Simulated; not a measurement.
# Os3Tm3C3, PBE +U: a self-consistent calculation at fixed positions

Program: an electronic-structure code (development build), plane waves with its own PAW datasets. The cell is a known structure type with other elements put in, at an estimated volume. It was generated, and needn't be a real material.

## Input

Lengths are in Å, energies in eV and positions fractional. Keys for the starting density, mixing and convergence are left out.

```yaml
crystal:
  lattice:
    - [3.26167709, 5.64938894, 0.0]
    - [-3.26167709, 5.64938894, 0.0]
    - [0.0, 0.0, 3.97575077]
  atoms:
    - { symbol: Os, position: [0.2433, 0.7567, 0.5], spin: 1.0 }
    - { symbol: Os, position: [0.7567, 0.0, 0.5], spin: 1.0 }
    - { symbol: Os, position: [0.0, 0.2433, 0.5], spin: 1.0 }
    - { symbol: Tm, position: [0.57157, 0.42843, 0.0], spin: 1.0 }
    - { symbol: Tm, position: [0.42843, 0.0, 0.0], spin: 1.0 }
    - { symbol: Tm, position: [0.0, 0.57157, 0.0], spin: 1.0 }
    - { symbol: C, position: [0.6667, 0.6666, 0.5] }
    - { symbol: C, position: [0.3333, 0.3334, 0.5] }
    - { symbol: C, position: [0.0, 0.0, 0.0] }
kpoints:
  mp_grid: { grid: [3, 3, 5], shift: [0.0, 0.0, 0.0] }
magnetization:
  spin_polarized: true
scf:
  occupations: { method: cold, width: 0.2253 }
  lower_state_search: "off"
hamiltonian:
  pseudopotentials: { kind: paw }
  xc: pbe
  hubbard:
    projectors: all-electron-ortho-atomic
    sites: [{ species: Tm, l: f, u_eff: 4.35 }]
basis:
  ecutwfc: 420
```

## Result

- Free energy: -73632.6190 eV per cell, -8181.4021 eV per atom (its zero depends on the PAW datasets)
- Valence electrons: 129
- Spin: collinear
- Total spin moment of the cell: about 5.4 μB

Electrons near each atom are the smooth valence density's integral over a sphere (radii in Å: Os 1.40, Tm 1.40, C 1.06). The spheres may overlap, only waves up to 11 Å⁻¹ are summed, and the values aren't ionic charges. The spin moments are the program's own, from other spheres that don't overlap.

| Atom | Electrons | Spin moment, μB |
|---|---|---|
| Os 1 | 14.70 | -0.03 |
| Os 2 | 14.70 | -0.03 |
| Os 3 | 14.70 | -0.03 |
| Tm 4 | 20.80 | 1.83 |
| Tm 5 | 20.80 | 1.83 |
| Tm 6 | 20.80 | 1.83 |
| C 7 | 3.42 | -0.01 |
| C 8 | 3.42 | -0.01 |
| C 9 | 3.32 | 0.00 |

Long-wave Fourier components of the smooth valence density, as its integral over the cell times exp(-iG·r), in electrons:

| h k l | d, Å | Re | Im |
|---|---|---|---|
| 0 1 0 | 5.649 | -1.58 | 0.00 |
| 1 1 0 | 5.649 | -1.58 | 0.00 |
| 1 0 0 | 5.649 | -1.58 | 0.00 |
| 0 0 1 | 3.976 | 16.5 | 0.00 |
| 1 2 0 | 3.262 | -20.9 | -8.28 |
| 1 -1 0 | 3.262 | -20.9 | -8.28 |
| 2 1 0 | 3.262 | -20.9 | 8.28 |
| 0 1 1 | 3.251 | -18.7 | 0.00 |
| 0 1 -1 | 3.251 | -18.7 | 0.00 |
| 1 1 1 | 3.251 | -18.7 | 0.00 |
| 1 1 -1 | 3.251 | -18.7 | 0.00 |
| 1 0 1 | 3.251 | -18.7 | 0.00 |
| 1 0 -1 | 3.251 | -18.7 | 0.00 |
| 0 2 0 | 2.825 | 25.3 | 0.00 |

A later search on this cell and these settings reached a lower state, so the state above isn't the ground state. An open f shell has many self-consistent states, and a run often ends in a higher one.
